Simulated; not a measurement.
# Li2Cl8Gd2, r2SCAN: a self-consistent calculation at fixed positions

Program: an electronic-structure code (development build), plane waves with its own PAW datasets. The cell is a slab in vacuum. It was generated, and needn't be a real material.

## Input

Lengths are in Å, energies in eV and positions fractional. Keys for the starting density, mixing and convergence are left out.

```yaml
crystal:
  lattice:
    - [7.411977, 0.0, 0.0]
    - [-2.51801, -7.360425, 0.0]
    - [0.0, 0.0, 20.66810033]
  atoms:
    - { symbol: Li, position: [0.975747, 0.236003, 0.43727071] }
    - { symbol: Li, position: [0.513531, 0.262937, 0.55269219] }
    - { symbol: Cl, position: [0.849558, 0.746179, 0.42940601] }
    - { symbol: Cl, position: [0.701, 0.098161, 0.41126179] }
    - { symbol: Cl, position: [0.461333, 0.362501, 0.46316646] }
    - { symbol: Cl, position: [0.131612, 0.530821, 0.45988651] }
    - { symbol: Cl, position: [0.636198, 0.719688, 0.56629741] }
    - { symbol: Cl, position: [0.80495, 0.401532, 0.58873821] }
    - { symbol: Cl, position: [0.025574, 0.113381, 0.55360184] }
    - { symbol: Cl, position: [0.339773, 0.920888, 0.53614837] }
    - { symbol: Gd, position: [0.497797, 0.72782, 0.45017097] }
    - { symbol: Gd, position: [0.001169, 0.71784, 0.55226859] }
kpoints:
  mp_grid: { grid: [3, 3, 1], shift: [0.0, 0.5, 0.0] }
magnetization:
  spin_polarized: false
scf:
  occupations: { method: fermi_dirac }
  lower_state_search: standard
hamiltonian:
  pseudopotentials: { kind: paw }
  xc: r2scan
efield:
  axis: 3
  dipole_correction: true
  amplitude: 0.091
basis:
  ecutwfc: 500
```

## Result

- Free energy: -27778.4735 eV per cell, -2314.8728 eV per atom (its zero depends on the PAW datasets)
- Energy extrapolated to zero smearing: -27778.2592 eV per cell
- Valence electrons: 98
- k-points at the start of the run: 5
- Spin: not polarised

Electrons near each atom are the smooth valence density's integral over a sphere (radii in Å: Li 1.40, Cl 1.28, Gd 1.40). The spheres may overlap, only waves up to 11 Å⁻¹ are summed, and the values aren't ionic charges.

| Atom | Electrons |
|---|---|
| Li 1 | 3.01 |
| Li 2 | 2.99 |
| Cl 3 | 6.27 |
| Cl 4 | 6.26 |
| Cl 5 | 6.27 |
| Cl 6 | 6.32 |
| Cl 7 | 6.28 |
| Cl 8 | 6.28 |
| Cl 9 | 6.14 |
| Cl 10 | 6.31 |
| Gd 11 | 15.71 |
| Gd 12 | 15.74 |

Long-wave Fourier components of the smooth valence density, as the integral over the cell of the density times exp(-iG·r), in electrons:

| h k l | d, Å | Re | Im |
|---|---|---|---|
| 0 0 1 | 20.668 | -90.1 | 0.41 |
| 0 0 2 | 10.334 | 68.7 | -0.75 |
| 0 1 0 | 7.360 | -6.59 | 26.3 |
| 1 0 0 | 7.013 | 0.78 | 9.90 |
| 0 1 1 | 6.934 | 6.03 | -26.1 |
| 0 1 -1 | 6.934 | 6.49 | -23.9 |
| 0 0 3 | 6.889 | -40.1 | 0.93 |
| 1 0 1 | 6.641 | 0.06 | 1.11 |
| 1 0 -1 | 6.641 | -0.80 | -15.8 |
| 1 -1 0 | 6.172 | -1.06 | 0.07 |
| 0 1 2 | 5.995 | -4.83 | 22.0 |
| 0 1 -2 | 5.995 | -5.83 | 20.5 |
| 1 -1 1 | 5.914 | 11.9 | -0.89 |
| 1 -1 -1 | 5.914 | -10.8 | 0.85 |

This state isn't known to be the ground state. Spin polarisation was switched off, and a magnetic state may lie much lower.
